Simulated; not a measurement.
# I2Sb2Se4Mn2, r2SCAN +U: a self-consistent calculation at fixed positions

Program: an electronic-structure code (development build), plane waves with its own PAW datasets. The cell is strained, with displaced atoms. It was generated, and needn't be a real material.

## Input

Lengths are in Å, energies in eV and positions fractional. Keys for the starting density, mixing and convergence are left out.

```yaml
crystal:
  lattice:
    - [-0.017677, 4.090828, -0.005167]
    - [6.599423, -2.074582, -0.050896]
    - [0.302782, 0.011953, -9.867578]
  atoms:
    - { symbol: I, position: [0.353753, 0.727762, 0.919175] }
    - { symbol: I, position: [0.644869, 0.291065, 0.07871] }
    - { symbol: Sb, position: [0.285033, 0.580586, 0.310338] }
    - { symbol: Sb, position: [0.686152, 0.415421, 0.681415] }
    - { symbol: Se, position: [0.08198, 0.156773, 0.746526] }
    - { symbol: Se, position: [0.948058, 0.844967, 0.259084] }
    - { symbol: Se, position: [0.366269, 0.729382, 0.555493] }
    - { symbol: Se, position: [0.63072, 0.267677, 0.443347] }
    - { symbol: Mn, position: [0.005699, 0.993076, 0.492788], spin: 4.5 }
    - { symbol: Mn, position: [0.996708, 0.001417, 0.005696], spin: -4.5 }
kpoints:
  mp_grid: { grid: [5, 3, 2], shift: [0.0, 0.5, 0.0] }
magnetization:
  spin_polarized: true
scf:
  occupations: { method: fermi_dirac }
hamiltonian:
  pseudopotentials: { kind: paw }
  xc: r2scan
  hubbard:
    projectors: all-electron-ortho-atomic
    sites:
      - { species: Mn, l: d, u_eff: 1.05 }
      - { species: Se, l: p, u_eff: 0.0 }
    v: [{ species: [Mn, Se], l: [d, p], v: 0.31, r_cut: 3.049 }]
basis:
  ecutwfc: 500
```

## Result

- Free energy: -57780.1600 eV per cell, -5778.0160 eV per atom (its zero depends on the PAW datasets)
- Energy extrapolated to zero smearing: -57780.1594 eV per cell
- Valence electrons: 158
- k-points at the start of the run: 16
- Spin: collinear
- Total spin moment of the cell: about 0.0 μB

Electrons near each atom are the smooth valence density's integral over a sphere (radii in Å: I 1.40, Sb 1.40, Se 1.40, Mn 1.40). The spheres may overlap, only waves up to 11 Å⁻¹ are summed, and the values aren't ionic charges. The spin moments are the program's own, from other spheres that don't overlap.

| Atom | Electrons | Spin moment, μB |
|---|---|---|
| I 1 | 15.14 | -0.04 |
| I 2 | 15.14 | -0.04 |
| Sb 3 | 12.90 | 0.02 |
| Sb 4 | 12.94 | 0.01 |
| Se 5 | 15.06 | 0.01 |
| Se 6 | 15.13 | 0.01 |
| Se 7 | 15.06 | 0.01 |
| Se 8 | 15.08 | 0.01 |
| Mn 9 | 13.87 | 4.35 |
| Mn 10 | 13.79 | -4.45 |

Long-wave Fourier components of the smooth valence density, as its integral over the cell times exp(-iG·r), in electrons:

| h k l | d, Å | Re | Im |
|---|---|---|---|
| 0 0 1 | 9.865 | -12.8 | -1.32 |
| 0 1 0 | 6.586 | 11.4 | 0.41 |
| 0 1 1 | 5.578 | 17.5 | -0.64 |
| 0 1 -1 | 5.382 | -5.40 | -0.37 |
| 0 0 2 | 4.932 | 17.5 | 0.70 |
| 0 1 2 | 4.024 | 3.67 | 2.94 |
| 1 -1 0 | 3.916 | 7.81 | -3.86 |
| 1 0 0 | 3.897 | 7.93 | -3.14 |
| 0 1 -2 | 3.876 | 30.3 | -2.26 |
| 1 -1 -1 | 3.651 | 11.8 | 0.10 |
| 1 0 1 | 3.642 | 11.8 | -2.80 |
| 1 -1 1 | 3.629 | -7.41 | 2.29 |
| 1 0 -1 | 3.607 | -3.02 | 3.73 |
| 0 2 0 | 3.293 | -20.0 | 3.08 |

This state isn't known to be the ground state.
